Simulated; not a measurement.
# Gd3Pd3Cd3, a composed functional: a self-consistent calculation at fixed positions

Program: an electronic-structure code (development build), plane waves with its own PAW datasets. The cell is a slab in vacuum. It was generated, and needn't be a real material.

## Input

Lengths are in Å, energies in eV and positions fractional. Keys for the starting density, mixing and convergence are left out.

```yaml
crystal:
  lattice:
    - [7.721006, 0.0, 0.0]
    - [0.032615, 4.011895, 0.0]
    - [0.0, 0.0, 15.160348]
  atoms:
    - { symbol: Gd, position: [0.051319, 0.005013, 0.406044] }
    - { symbol: Gd, position: [0.653943, 0.006592, 0.224975] }
    - { symbol: Gd, position: [0.044877, 0.002122, 0.043778] }
    - { symbol: Pd, position: [0.248078, 0.002922, 0.220702] }
    - { symbol: Pd, position: [0.751191, 0.496716, 0.07369] }
    - { symbol: Pd, position: [0.74991, 0.522606, 0.370829] }
    - { symbol: Cd, position: [0.380959, 0.495192, 0.112348] }
    - { symbol: Cd, position: [0.003241, 0.511564, 0.224673] }
    - { symbol: Cd, position: [0.38241, 0.505851, 0.334465] }
kpoints:
  mp_grid: { grid: [3, 5, 1], shift: [0.0, 0.5, 0.0] }
magnetization:
  spin_polarized: false
scf:
  occupations: { method: gaussian, width: 0.0162 }
  lower_state_search: "off"
hamiltonian:
  pseudopotentials: { kind: paw }
  xc: { exchange: { rpw86: 0.88, b88: 0.12 }, correlation: pbe }
basis:
  ecutwfc: 420
```

## Result

- Free energy: -74094.6582 eV per cell, -8232.7398 eV per atom (its zero depends on the PAW datasets)
- Energy extrapolated to zero smearing: -74094.6580 eV per cell
- Valence electrons: 168
- k-points at the start of the run: 8
- Spin: not polarised

Electrons near each atom are the smooth valence density's integral over a sphere (radii in Å: Gd 1.40, Pd 1.40, Cd 1.40). The spheres may overlap, only waves up to 11 Å⁻¹ are summed, and the values aren't ionic charges.

| Atom | Electrons |
|---|---|
| Gd 1 | 15.77 |
| Gd 2 | 15.79 |
| Gd 3 | 15.78 |
| Pd 4 | 17.33 |
| Pd 5 | 17.16 |
| Pd 6 | 17.16 |
| Cd 7 | 18.76 |
| Cd 8 | 18.82 |
| Cd 9 | 18.76 |

Long-wave Fourier components of the smooth valence density, as its integral over the cell times exp(-iG·r), in electrons:

| h k l | d, Å | Re | Im |
|---|---|---|---|
| 0 0 1 | 15.160 | 20.1 | -119 |
| 1 0 0 | 7.721 | 13.0 | -4.92 |
| 0 0 2 | 7.580 | -25.8 | -9.17 |
| 1 0 1 | 6.880 | -6.67 | -2.63 |
| 1 0 -1 | 6.880 | 7.61 | 0.73 |
| 1 0 2 | 5.409 | 8.17 | 14.5 |
| 1 0 -2 | 5.409 | 17.1 | 6.96 |
| 0 0 3 | 5.053 | 12.9 | -23.8 |
| 1 0 3 | 4.228 | 11.1 | 3.91 |
| 1 0 -3 | 4.228 | -8.36 | 11.5 |
| 0 1 0 | 4.012 | -22.8 | 1.59 |
| 0 1 1 | 3.878 | -1.61 | 16.3 |
| 0 1 -1 | 3.878 | -4.74 | -20.4 |
| 2 0 0 | 3.860 | -6.95 | 4.28 |

This state isn't known to be the ground state.
